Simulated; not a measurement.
# Ba3Zn2As4, a composed functional: a self-consistent calculation at fixed positions

Program: an electronic-structure code (development build), plane waves with its own PAW datasets. The cell is strained, with displaced atoms. It was generated, and needn't be a real material.

## Input

Lengths are in Å, energies in eV and positions fractional. Keys for the starting density, mixing and convergence are left out.

```yaml
crystal:
  lattice:
    - [-0.046562, 4.529303, -0.137759]
    - [8.764114, -2.352223, 0.135573]
    - [2.882748, 0.174101, -6.67374]
  atoms:
    - { symbol: Ba, position: [0.150675, 0.280815, 0.410069] }
    - { symbol: Ba, position: [0.857949, 0.720787, 0.583198] }
    - { symbol: Ba, position: [0.984618, 0.997002, 0.997282] }
    - { symbol: Zn, position: [0.323816, 0.654633, 0.972511] }
    - { symbol: Zn, position: [0.68751, 0.356059, 0.026249] }
    - { symbol: As, position: [0.207308, 0.413804, 0.824082] }
    - { symbol: As, position: [0.799694, 0.578772, 0.178223] }
    - { symbol: As, position: [0.4947, 0.981016, 0.677939] }
    - { symbol: As, position: [0.500016, 0.022742, 0.307061] }
kpoints:
  mp_grid: { grid: [4, 3, 3], shift: [0.0, 0.5, 0.0] }
magnetization:
  spin_polarized: false
scf:
  occupations: { method: fermi_dirac }
  lower_state_search: "off"
hamiltonian:
  pseudopotentials: { kind: paw }
  xc: { exchange: { rpw86: 0.82, b88: 0.18 }, correlation: lda }
basis:
  ecutwfc: 420
```

## Result

- Free energy: -44642.1628 eV per cell, -4960.2403 eV per atom (its zero depends on the PAW datasets)
- Energy extrapolated to zero smearing: -44642.1435 eV per cell
- Valence electrons: 114
- k-points at the start of the run: 19
- Spin: not polarised

Electrons near each atom are the smooth valence density's integral over a sphere (radii in Å: Ba 1.40, Zn 1.40, As 1.40). The spheres may overlap, only waves up to 11 Å⁻¹ are summed, and the values aren't ionic charges.

| Atom | Electrons |
|---|---|
| Ba 1 | 7.38 |
| Ba 2 | 7.37 |
| Ba 3 | 7.40 |
| Zn 4 | 11.16 |
| Zn 5 | 11.20 |
| As 6 | 14.11 |
| As 7 | 14.14 |
| As 8 | 14.11 |
| As 9 | 14.11 |

Long-wave Fourier components of the smooth valence density, as its integral over the cell times exp(-iG·r), in electrons:

| h k l | d, Å | Re | Im |
|---|---|---|---|
| 0 1 0 | 8.045 | -4.71 | -0.30 |
| 0 0 1 | 6.686 | 17.6 | -0.66 |
| 0 1 1 | 6.552 | -25.8 | 0.17 |
| 1 -1 0 | 4.403 | -15.1 | -0.64 |
| 0 1 -1 | 4.371 | -22.7 | -0.07 |
| 1 0 0 | 4.306 | -13.2 | 0.08 |
| 0 2 1 | 4.259 | -14.8 | -0.28 |
| 0 2 0 | 4.023 | 24.9 | 0.72 |
| 1 0 1 | 3.921 | 23.7 | 0.72 |
| 1 -1 -1 | 3.761 | 23.4 | -0.35 |
| 0 1 2 | 3.630 | 3.93 | -0.02 |
| 1 -1 1 | 3.599 | -19.8 | 1.83 |
| 1 -2 0 | 3.532 | -21.8 | 1.15 |
| 1 1 1 | 3.456 | 16.5 | 0.15 |

This state isn't known to be the ground state.
